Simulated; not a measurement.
# Ba2YO6Re, PBE: a self-consistent calculation at fixed positions

Program: an electronic-structure code (development build), plane waves with its own PAW datasets. The cell matches entry 1525765 of the Crystallography Open Database, at 1.022 times its volume per atom.

## Input

Lengths are in Å, energies in eV and positions fractional. Keys for the starting density, mixing and convergence are left out.

```yaml
crystal:
  lattice:
    - [0.0, 4.16771, 4.16771]
    - [4.16771, 0.0, 4.16771]
    - [4.16771, 4.16771, 0.0]
  atoms:
    - { symbol: Ba, position: [0.25, 0.25, 0.25] }
    - { symbol: Ba, position: [0.75, 0.75, 0.75] }
    - { symbol: "Y", position: [0.5, 0.5, 0.5] }
    - { symbol: O, position: [0.75, 0.25, 0.25] }
    - { symbol: O, position: [0.25, 0.75, 0.25] }
    - { symbol: O, position: [0.25, 0.75, 0.75] }
    - { symbol: O, position: [0.75, 0.25, 0.75] }
    - { symbol: O, position: [0.25, 0.25, 0.75] }
    - { symbol: O, position: [0.75, 0.75, 0.25] }
    - { symbol: Re, position: [0.0, 0.0, 0.0] }
kpoints:
  mp_grid: { grid: [4, 4, 4], shift: [0.0, 0.0, 0.0] }
magnetization:
  spin_polarized: false
scf:
  occupations: { method: tetrahedron }
  lower_state_search: "off"
hamiltonian:
  pseudopotentials: { kind: paw }
  xc: pbe
basis:
  ecutwfc: 420
```

## Result

- Free energy: -30030.2658 eV per cell, -3003.0266 eV per atom (its zero depends on the PAW datasets)
- Valence electrons: 82
- k-points at the start of the run: 8
- Spin: not polarised

Electrons near each atom are the smooth valence density's integral over a sphere (radii in Å: Ba 1.40, Y 1.40, O 0.95, Re 1.40). The spheres may overlap, only waves up to 11 Å⁻¹ are summed, and the values aren't ionic charges.

| Atom | Electrons |
|---|---|
| Ba 1 | 7.38 |
| Ba 2 | 7.38 |
| Y 3 | 9.77 |
| O 4 | 5.69 |
| O 5 | 5.69 |
| O 6 | 5.69 |
| O 7 | 5.69 |
| O 8 | 5.69 |
| O 9 | 5.69 |
| Re 10 | 13.64 |

Long-wave Fourier components of the smooth valence density, as its integral over the cell times exp(-iG·r), in electrons:

| h k l | d, Å | Re | Im |
|---|---|---|---|
| 0 0 1 | 4.812 | 3.44 | 0.00 |
| 0 1 0 | 4.812 | 3.44 | 0.00 |
| 1 0 0 | 4.812 | 3.44 | 0.00 |
| 1 1 1 | 4.812 | 3.44 | 0.00 |
| 0 1 1 | 4.168 | 17.3 | 0.00 |
| 1 0 1 | 4.168 | 17.3 | 0.00 |
| 1 1 0 | 4.168 | 17.3 | 0.00 |
| 0 1 -1 | 2.947 | 10.8 | 0.00 |
| 1 0 -1 | 2.947 | 10.8 | 0.00 |
| 1 1 2 | 2.947 | 10.8 | 0.00 |
| 1 2 1 | 2.947 | 10.8 | 0.00 |
| 1 -1 0 | 2.947 | 10.8 | 0.00 |
| 2 1 1 | 2.947 | 10.8 | 0.00 |
| 1 1 -1 | 2.513 | 2.25 | 0.00 |

This state isn't known to be the ground state.
